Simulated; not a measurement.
# TaH6Ag2, r2SCAN: a self-consistent calculation at fixed positions

Program: an electronic-structure code (development build), plane waves with its own PAW datasets. The cell is a crystal's, with a point defect. It was generated, and needn't be a real material.

## Input

Lengths are in Å, energies in eV and positions fractional. Keys for the starting density, mixing and convergence are left out.

```yaml
crystal:
  lattice:
    - [5.384478, 0.020464, -0.023044]
    - [-2.674517, 4.617484, 0.025736]
    - [-0.030873, -3.071566, 4.500711]
  atoms:
    - { symbol: Ta, position: [0.494355, 0.018608, 0.49707] }
    - { symbol: H, position: [0.813269, 0.512656, 0.75664] }
    - { symbol: H, position: [0.244037, 0.065651, 0.767906] }
    - { symbol: H, position: [0.703677, 0.938888, 0.753003] }
    - { symbol: H, position: [0.765813, 0.968973, 0.273255] }
    - { symbol: H, position: [0.189384, 0.484067, 0.23297] }
    - { symbol: H, position: [0.323145, 0.051327, 0.248591] }
    - { symbol: Ag, position: [0.244671, 0.471076, 0.723755] }
    - { symbol: Ag, position: [0.749985, 0.496512, 0.243101] }
kpoints:
  mp_grid: { grid: [4, 5, 4], shift: [0.0, 0.5, 0.5] }
magnetization:
  spin_polarized: false
scf:
  occupations: { method: fermi_dirac }
  lower_state_search: "off"
hamiltonian:
  pseudopotentials: { kind: paw }
  xc: r2scan
basis:
  ecutwfc: 500
```

## Result

- Free energy: -25242.2792 eV per cell, -2804.6977 eV per atom (its zero depends on the PAW datasets)
- Energy extrapolated to zero smearing: -25242.2282 eV per cell
- Valence electrons: 57
- k-points at the start of the run: 40
- Spin: not polarised

Electrons near each atom are the smooth valence density's integral over a sphere (radii in Å: Ta 1.40, H 0.66, Ag 1.40). The spheres may overlap, only waves up to 11 Å⁻¹ are summed, and the values aren't ionic charges.

| Atom | Electrons |
|---|---|
| Ta 1 | 10.89 |
| H 2 | 0.63 |
| H 3 | 0.60 |
| H 4 | 0.58 |
| H 5 | 0.62 |
| H 6 | 0.59 |
| H 7 | 0.70 |
| Ag 8 | 17.78 |
| Ag 9 | 17.77 |

Long-wave Fourier components of the smooth valence density, as its integral over the cell times exp(-iG·r), in electrons:

| h k l | d, Å | Re | Im |
|---|---|---|---|
| 0 0 1 | 4.510 | -10.9 | -0.36 |
| 1 0 0 | 4.408 | -8.35 | -0.24 |
| 1 -1 0 | 4.402 | -6.87 | -1.45 |
| 0 1 -1 | 4.370 | -9.35 | 1.23 |
| 1 0 -1 | 3.851 | -19.5 | 2.33 |
| 0 1 0 | 3.830 | -19.4 | -4.06 |
| 1 -1 1 | 3.807 | -19.7 | 0.95 |
| 1 -1 -1 | 2.747 | 27.5 | -4.03 |
| 1 0 1 | 2.734 | 27.9 | 3.01 |
| 0 1 -2 | 2.723 | 27.8 | -3.64 |
| 2 -1 0 | 2.692 | 27.3 | -0.40 |
| 1 1 -1 | 2.686 | 27.2 | -0.24 |
| 1 -2 1 | 2.668 | 26.7 | -0.11 |
| 1 0 -2 | 2.346 | -2.31 | -0.33 |

This state isn't known to be the ground state.
